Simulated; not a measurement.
# Gd2In2Pd4H8Na2Ga2, PBE: a self-consistent calculation at fixed positions

Program: an electronic-structure code (development build), plane waves with its own PAW datasets. The cell is a stack of two films. It was generated, and needn't be a real material.

## Input

Lengths are in Å, energies in eV and positions fractional. Keys for the starting density, mixing and convergence are left out.

```yaml
crystal:
  lattice:
    - [4.764036, 0.01274, 0.017529]
    - [-0.018417, -6.94693, -0.034518]
    - [0.036543, 0.049781, 9.921928]
  atoms:
    - { symbol: Gd, position: [0.332799, 0.106663, 0.118047] }
    - { symbol: Gd, position: [0.841691, 0.602331, 0.348244] }
    - { symbol: In, position: [0.337083, 0.610958, 0.116726] }
    - { symbol: In, position: [0.832986, 0.105951, 0.351476] }
    - { symbol: Pd, position: [0.832163, 0.861093, 0.114602] }
    - { symbol: Pd, position: [0.327598, 0.350878, 0.356766] }
    - { symbol: Pd, position: [0.827913, 0.360239, 0.115721] }
    - { symbol: Pd, position: [0.327157, 0.855072, 0.35827] }
    - { symbol: H, position: [0.244802, 0.355889, 0.710196] }
    - { symbol: H, position: [0.871121, 0.856959, 0.512582] }
    - { symbol: H, position: [0.276524, 0.854707, 0.697629] }
    - { symbol: H, position: [0.839379, 0.350526, 0.530971] }
    - { symbol: H, position: [0.793375, 0.176562, 0.760838] }
    - { symbol: H, position: [0.449506, 0.678118, 0.945313] }
    - { symbol: H, position: [0.420897, 0.029304, 0.950513] }
    - { symbol: H, position: [0.784389, 0.531703, 0.762088] }
    - { symbol: Na, position: [0.472597, 0.357454, 0.932806] }
    - { symbol: Na, position: [0.736212, 0.85363, 0.784303] }
    - { symbol: Ga, position: [0.912875, 0.357209, 0.695608] }
    - { symbol: Ga, position: [0.209178, 0.849773, 0.54109] }
kpoints:
  mp_grid: { grid: [4, 3, 2], shift: [0.0, 0.0, 0.0] }
magnetization:
  spin_polarized: false
scf:
  occupations: { method: fermi_dirac }
  lower_state_search: "off"
hamiltonian:
  pseudopotentials: { kind: paw }
  xc: pbe
basis:
  ecutwfc: 420
```

## Result

- Free energy: -68401.1996 eV per cell, -3420.0600 eV per atom (its zero depends on the PAW datasets)
- Energy extrapolated to zero smearing: -68400.3127 eV per cell
- Valence electrons: 186
- k-points at the start of the run: 14
- Spin: not polarised

Electrons near each atom are the smooth valence density's integral over a sphere (radii in Å: Gd 1.40, In 1.40, Pd 1.40, H 0.66, Na 1.40, Ga 1.40). The spheres may overlap, only waves up to 11 Å⁻¹ are summed, and the values aren't ionic charges.

| Atom | Electrons |
|---|---|
| Gd 1 | 16.08 |
| Gd 2 | 15.92 |
| In 3 | 11.59 |
| In 4 | 11.45 |
| Pd 5 | 17.21 |
| Pd 6 | 17.19 |
| Pd 7 | 17.29 |
| Pd 8 | 17.86 |
| H 9 | 0.67 |
| H 10 | 0.67 |
| H 11 | 0.67 |
| H 12 | 0.66 |
| H 13 | 0.71 |
| H 14 | 0.63 |
| H 15 | 0.72 |
| H 16 | 0.72 |
| Na 17 | 8.56 |
| Na 18 | 8.20 |
| Ga 19 | 12.63 |
| Ga 20 | 13.41 |

Long-wave Fourier components of the smooth valence density, as its integral over the cell times exp(-iG·r), in electrons:

| h k l | d, Å | Re | Im |
|---|---|---|---|
| 0 0 1 | 9.921 | 1.83 | -61.4 |
| 0 1 0 | 6.947 | -0.24 | 0.01 |
| 0 1 -1 | 5.717 | -6.02 | -10.2 |
| 0 1 1 | 5.664 | -0.11 | -15.0 |
| 0 0 2 | 4.961 | -9.40 | -5.18 |
| 1 0 0 | 4.764 | 4.39 | 1.43 |
| 1 0 1 | 4.307 | -21.8 | 20.8 |
| 1 0 -1 | 4.282 | -1.80 | 11.2 |
| 0 1 -2 | 4.056 | 9.32 | 10.8 |
| 0 1 2 | 4.018 | 2.50 | -0.43 |
| 1 -1 0 | 3.938 | -6.59 | -12.2 |
| 1 1 0 | 3.919 | -0.52 | -7.80 |
| 1 -1 1 | 3.675 | 5.79 | -1.45 |
| 1 -1 -1 | 3.646 | 25.2 | 7.02 |

This state isn't known to be the ground state.
